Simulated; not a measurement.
# Zn4Pd3Pt, a composed functional: a self-consistent calculation at fixed positions

Program: an electronic-structure code (development build), plane waves with its own PAW datasets. The cell is a crystal's, with a point defect. It was generated, and needn't be a real material.

## Input

Lengths are in Å, energies in eV and positions fractional. Keys for the starting density, mixing and convergence are left out.

```yaml
crystal:
  lattice:
    - [4.13752, 0.009527, 0.032148]
    - [0.035763, 4.024892, 3.18811]
    - [0.016709, -4.143546, 3.333502]
  atoms:
    - { symbol: Zn, position: [0.013167, 0.503056, 0.002305] }
    - { symbol: Zn, position: [0.990543, 0.006964, 0.507096] }
    - { symbol: Zn, position: [0.504876, 0.249673, 0.242268] }
    - { symbol: Zn, position: [0.518759, 0.75315, 0.740695] }
    - { symbol: Pd, position: [0.98473, 0.995843, 0.990059] }
    - { symbol: Pd, position: [0.008023, 0.500489, 0.507089] }
    - { symbol: Pt, position: [0.495342, 0.773701, 0.264953] }
    - { symbol: Pd, position: [0.503112, 0.235313, 0.747143] }
kpoints:
  mp_grid: { grid: [4, 4, 4], shift: [0.0, 0.5, 0.0] }
magnetization:
  spin_polarized: false
scf:
  occupations: { method: gaussian, width: 0.0625 }
  lower_state_search: "off"
hamiltonian:
  pseudopotentials: { kind: paw }
  xc:
    exchange: { pbe: { weight: 1.0, kappa: 1.069, mu: 0.1434 } }
    correlation: pbesol
basis:
  ecutwfc: 420
```

## Result

- Free energy: -46363.2817 eV per cell, -5795.4102 eV per atom (its zero depends on the PAW datasets)
- Energy extrapolated to zero smearing: -46363.2788 eV per cell
- Valence electrons: 120
- k-points at the start of the run: 32
- Spin: not polarised

Electrons near each atom are the smooth valence density's integral over a sphere (radii in Å: Zn 1.40, Pd 1.40, Pt 1.40). The spheres may overlap, only waves up to 11 Å⁻¹ are summed, and the values aren't ionic charges.

| Atom | Electrons |
|---|---|
| Zn 1 | 11.51 |
| Zn 2 | 11.67 |
| Zn 3 | 11.59 |
| Zn 4 | 11.64 |
| Pd 5 | 17.53 |
| Pd 6 | 17.51 |
| Pt 7 | 17.16 |
| Pd 8 | 17.53 |

Long-wave Fourier components of the smooth valence density, as its integral over the cell times exp(-iG·r), in electrons:

| h k l | d, Å | Re | Im |
|---|---|---|---|
| 0 0 1 | 5.186 | -1.80 | 2.38 |
| 0 1 0 | 5.006 | 3.84 | -0.29 |
| 1 0 0 | 4.137 | 0.45 | 1.75 |
| 0 1 -1 | 4.082 | 0.51 | -1.41 |
| 0 1 1 | 3.259 | 13.2 | -0.66 |
| 1 0 1 | 3.249 | -0.10 | 1.44 |
| 1 0 -1 | 3.219 | 2.76 | -0.34 |
| 1 1 0 | 3.213 | -3.26 | 4.04 |
| 1 -1 0 | 3.165 | -2.87 | 2.00 |
| 1 1 -1 | 2.913 | 11.7 | 3.43 |
| 1 -1 1 | 2.898 | 11.2 | 0.64 |
| 0 0 2 | 2.593 | 1.02 | -0.82 |
| 1 1 1 | 2.580 | 0.98 | 2.59 |
| 0 1 -2 | 2.544 | -0.56 | -0.63 |

This state isn't known to be the ground state.
